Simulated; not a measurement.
# Pd4Pb2La4, PBE: a self-consistent calculation at fixed positions

Program: an electronic-structure code (development build), plane waves with its own PAW datasets. The cell is strained, with displaced atoms. It was generated, and needn't be a real material.

## Input

Lengths are in Å, energies in eV and positions fractional. Keys for the starting density, mixing and convergence are left out.

```yaml
crystal:
  lattice:
    - [7.927313, -0.009267, -0.005381]
    - [-0.009267, 7.937873, -0.008184]
    - [-0.002662, -0.004049, 3.950736]
  atoms:
    - { symbol: Pd, position: [0.366716, 0.870535, 0.003217] }
    - { symbol: Pd, position: [0.126966, 0.364788, 0.99251] }
    - { symbol: Pd, position: [0.619618, 0.111593, 0.016497] }
    - { symbol: Pd, position: [0.884775, 0.598299, 0.019656] }
    - { symbol: Pb, position: [0.991146, 0.986735, 0.962546] }
    - { symbol: Pb, position: [0.492333, 0.530584, 0.049106] }
    - { symbol: La, position: [0.19487, 0.685219, 0.515298] }
    - { symbol: La, position: [0.340578, 0.1794, 0.471566] }
    - { symbol: La, position: [0.803088, 0.306044, 0.542716] }
    - { symbol: La, position: [0.706326, 0.808362, 0.463431] }
kpoints:
  mp_grid: { grid: [3, 3, 5], shift: [0.5, 0.0, 0.5] }
magnetization:
  spin_polarized: false
scf:
  occupations: { method: fermi_dirac }
  lower_state_search: "off"
hamiltonian:
  pseudopotentials: { kind: paw }
  xc: pbe
basis:
  ecutwfc: 420
```

## Result

- Free energy: -76712.2306 eV per cell, -7671.2231 eV per atom (its zero depends on the PAW datasets)
- Energy extrapolated to zero smearing: -76712.1343 eV per cell
- Valence electrons: 144
- k-points at the start of the run: 23
- Spin: not polarised

Electrons near each atom are the smooth valence density's integral over a sphere (radii in Å: Pd 1.40, Pb 1.40, La 1.40). The spheres may overlap, only waves up to 11 Å⁻¹ are summed, and the values aren't ionic charges.

| Atom | Electrons |
|---|---|
| Pd 1 | 17.39 |
| Pd 2 | 17.29 |
| Pd 3 | 17.40 |
| Pd 4 | 17.36 |
| Pb 5 | 12.11 |
| Pb 6 | 12.14 |
| La 7 | 8.30 |
| La 8 | 8.26 |
| La 9 | 8.26 |
| La 10 | 8.28 |

Long-wave Fourier components of the smooth valence density, as its integral over the cell times exp(-iG·r), in electrons:

| h k l | d, Å | Re | Im |
|---|---|---|---|
| 0 1 0 | 7.938 | 0.20 | 2.04 |
| 1 0 0 | 7.927 | -0.52 | -0.67 |
| 1 -1 0 | 5.616 | -16.7 | 1.55 |
| 1 1 0 | 5.603 | -13.2 | -0.48 |
| 0 2 0 | 3.969 | 5.96 | -2.26 |
| 2 0 0 | 3.964 | 3.16 | 3.97 |
| 0 0 1 | 3.951 | 50.9 | -3.74 |
| 1 -2 0 | 3.552 | -20.7 | -1.40 |
| 2 -1 0 | 3.550 | 22.1 | -1.57 |
| 1 2 0 | 3.546 | 24.3 | 11.2 |
| 2 1 0 | 3.543 | -23.6 | -1.62 |
| 0 1 -1 | 3.540 | -2.39 | -1.96 |
| 1 0 -1 | 3.538 | -0.07 | -8.48 |
| 1 0 1 | 3.534 | 3.02 | 4.58 |

This state isn't known to be the ground state.
